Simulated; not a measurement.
# I6Cs2Pt, r2SCAN with spin-orbit coupling: a self-consistent calculation at fixed positions

Program: an electronic-structure code (development build), plane waves with its own PAW datasets. The cell matches entry 7222608 of the Crystallography Open Database, at 1.015 times its volume per atom.

## Input

Lengths are in Å, energies in eV and positions fractional. Keys for the starting density, mixing and convergence are left out.

```yaml
crystal:
  lattice:
    - [0.0, 5.60672, 5.60672]
    - [5.60672, 0.0, 5.60672]
    - [5.60672, 5.60672, 0.0]
  atoms:
    - { symbol: I, position: [0.2392, 0.2392, 0.7608] }
    - { symbol: I, position: [0.7608, 0.7608, 0.2392] }
    - { symbol: I, position: [0.7608, 0.2392, 0.2392] }
    - { symbol: I, position: [0.2392, 0.7608, 0.7608] }
    - { symbol: I, position: [0.2392, 0.7608, 0.2392] }
    - { symbol: I, position: [0.7608, 0.2392, 0.7608] }
    - { symbol: Cs, position: [0.25, 0.25, 0.25] }
    - { symbol: Cs, position: [0.75, 0.75, 0.75] }
    - { symbol: Pt, position: [0.0, 0.0, 0.0] }
kpoints:
  mp_grid: { grid: [3, 3, 3], shift: [0.0, 0.0, 0.0] }
magnetization:
  noncollinear: true
  spin_orbit: true
scf:
  occupations: { method: fermi_dirac }
hamiltonian:
  pseudopotentials: { kind: paw_fr }
  xc: r2scan
basis:
  ecutwfc: 500
```

## Result

- Free energy: -68962.7798 eV per cell, -7662.5311 eV per atom (its zero depends on the PAW datasets)
- Energy extrapolated to zero smearing: -68962.7739 eV per cell
- Valence electrons: 138
- k-points at the start of the run: 4
- Spin: spinor wavefunctions, with every site's spin moment under 0.01 μB

Electrons near each atom are the smooth valence density's integral over a sphere (radii in Å: I 1.40, Cs 1.40, Pt 1.40). The spheres may overlap, only waves up to 11 Å⁻¹ are summed, and the values aren't ionic charges.

| Atom | Electrons |
|---|---|
| I 1 | 15.12 |
| I 2 | 15.12 |
| I 3 | 15.12 |
| I 4 | 15.12 |
| I 5 | 15.12 |
| I 6 | 15.12 |
| Cs 7 | 6.69 |
| Cs 8 | 6.69 |
| Pt 9 | 16.97 |

Long-wave Fourier components of the smooth valence density, as its integral over the cell times exp(-iG·r), in electrons:

| h k l | d, Å | Re | Im |
|---|---|---|---|
| 1 1 1 | 6.474 | 22.0 | 0.00 |
| 0 1 0 | 6.474 | 22.0 | 0.00 |
| 1 0 0 | 6.474 | 22.0 | 0.00 |
| 0 0 1 | 6.474 | 22.0 | 0.00 |
| 0 1 1 | 5.607 | 31.6 | 0.00 |
| 1 0 1 | 5.607 | 31.6 | 0.00 |
| 1 1 0 | 5.607 | 31.6 | 0.00 |
| 1 2 1 | 3.965 | -2.08 | 0.00 |
| 2 1 1 | 3.965 | -2.08 | 0.00 |
| 1 1 2 | 3.965 | -2.08 | 0.00 |
| 1 -1 0 | 3.965 | -2.08 | 0.00 |
| 0 1 -1 | 3.965 | -2.08 | 0.00 |
| 1 0 -1 | 3.965 | -2.08 | 0.00 |
| 1 2 2 | 3.381 | 10.5 | 0.00 |

This state isn't known to be the ground state.
